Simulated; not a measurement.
# Mg4Ni4Ge4, PBE: a self-consistent calculation at fixed positions

Program: an electronic-structure code (development build), plane waves with its own PAW datasets. The cell is strained, with displaced atoms. It was generated, and needn't be a real material.

## Input

Lengths are in Å, energies in eV and positions fractional. Keys for the starting density, mixing and convergence are left out.

```yaml
crystal:
  lattice:
    - [6.443471, -0.03853, 0.055455]
    - [-0.024232, 4.202031, 0.048306]
    - [0.059468, 0.082369, 7.075792]
  atoms:
    - { symbol: Mg, position: [0.018288, 0.248683, 0.665201] }
    - { symbol: Mg, position: [0.468538, 0.770102, 0.173653] }
    - { symbol: Mg, position: [0.49422, 0.273471, 0.840568] }
    - { symbol: Mg, position: [0.984657, 0.748401, 0.318034] }
    - { symbol: Ni, position: [0.358325, 0.243662, 0.439233] }
    - { symbol: Ni, position: [0.175106, 0.746355, 0.945023] }
    - { symbol: Ni, position: [0.835275, 0.205043, 0.064548] }
    - { symbol: Ni, position: [0.674242, 0.748731, 0.557214] }
    - { symbol: Ge, position: [0.213372, 0.211088, 0.134529] }
    - { symbol: Ge, position: [0.279884, 0.750156, 0.628033] }
    - { symbol: Ge, position: [0.68128, 0.241507, 0.370886] }
    - { symbol: Ge, position: [0.781868, 0.720667, 0.873701] }
kpoints:
  mp_grid: { grid: [3, 4, 3], shift: [0.5, 0.0, 0.0] }
magnetization:
  spin_polarized: false
scf:
  occupations: { method: fermi_dirac }
  lower_state_search: "off"
hamiltonian:
  pseudopotentials: { kind: paw }
  xc: pbe
basis:
  ecutwfc: 420
```

## Result

- Free energy: -48237.2661 eV per cell, -4019.7722 eV per atom (its zero depends on the PAW datasets)
- Energy extrapolated to zero smearing: -48237.1923 eV per cell
- Valence electrons: 168
- k-points at the start of the run: 19
- Spin: not polarised

Electrons near each atom are the smooth valence density's integral over a sphere (radii in Å: Mg 1.40, Ni 1.38, Ge 1.40). The spheres may overlap, only waves up to 11 Å⁻¹ are summed, and the values aren't ionic charges.

| Atom | Electrons |
|---|---|
| Mg 1 | 8.96 |
| Mg 2 | 9.10 |
| Mg 3 | 9.00 |
| Mg 4 | 8.96 |
| Ni 5 | 17.96 |
| Ni 6 | 17.78 |
| Ni 7 | 17.71 |
| Ni 8 | 17.72 |
| Ge 9 | 13.20 |
| Ge 10 | 13.12 |
| Ge 11 | 13.33 |
| Ge 12 | 13.07 |

Long-wave Fourier components of the smooth valence density, as its integral over the cell times exp(-iG·r), in electrons:

| h k l | d, Å | Re | Im |
|---|---|---|---|
| 0 0 1 | 7.074 | 0.43 | -2.70 |
| 1 0 0 | 6.442 | -4.28 | -1.79 |
| 1 0 1 | 4.804 | 23.1 | -0.31 |
| 1 0 -1 | 4.723 | 22.5 | -4.07 |
| 0 1 0 | 4.201 | 5.58 | 0.82 |
| 0 1 1 | 3.650 | -22.5 | -6.19 |
| 0 1 -1 | 3.576 | 27.9 | 8.69 |
| 1 -1 0 | 3.538 | 1.58 | -5.09 |
| 0 0 2 | 3.537 | 24.4 | -0.98 |
| 1 1 0 | 3.500 | 1.89 | 3.48 |
| 2 0 0 | 3.221 | -32.2 | 1.91 |
| 1 -1 -1 | 3.178 | -15.2 | 1.44 |
| 1 1 1 | 3.173 | 25.0 | -3.19 |
| 1 -1 1 | 3.152 | -18.6 | 5.70 |

This state isn't known to be the ground state.
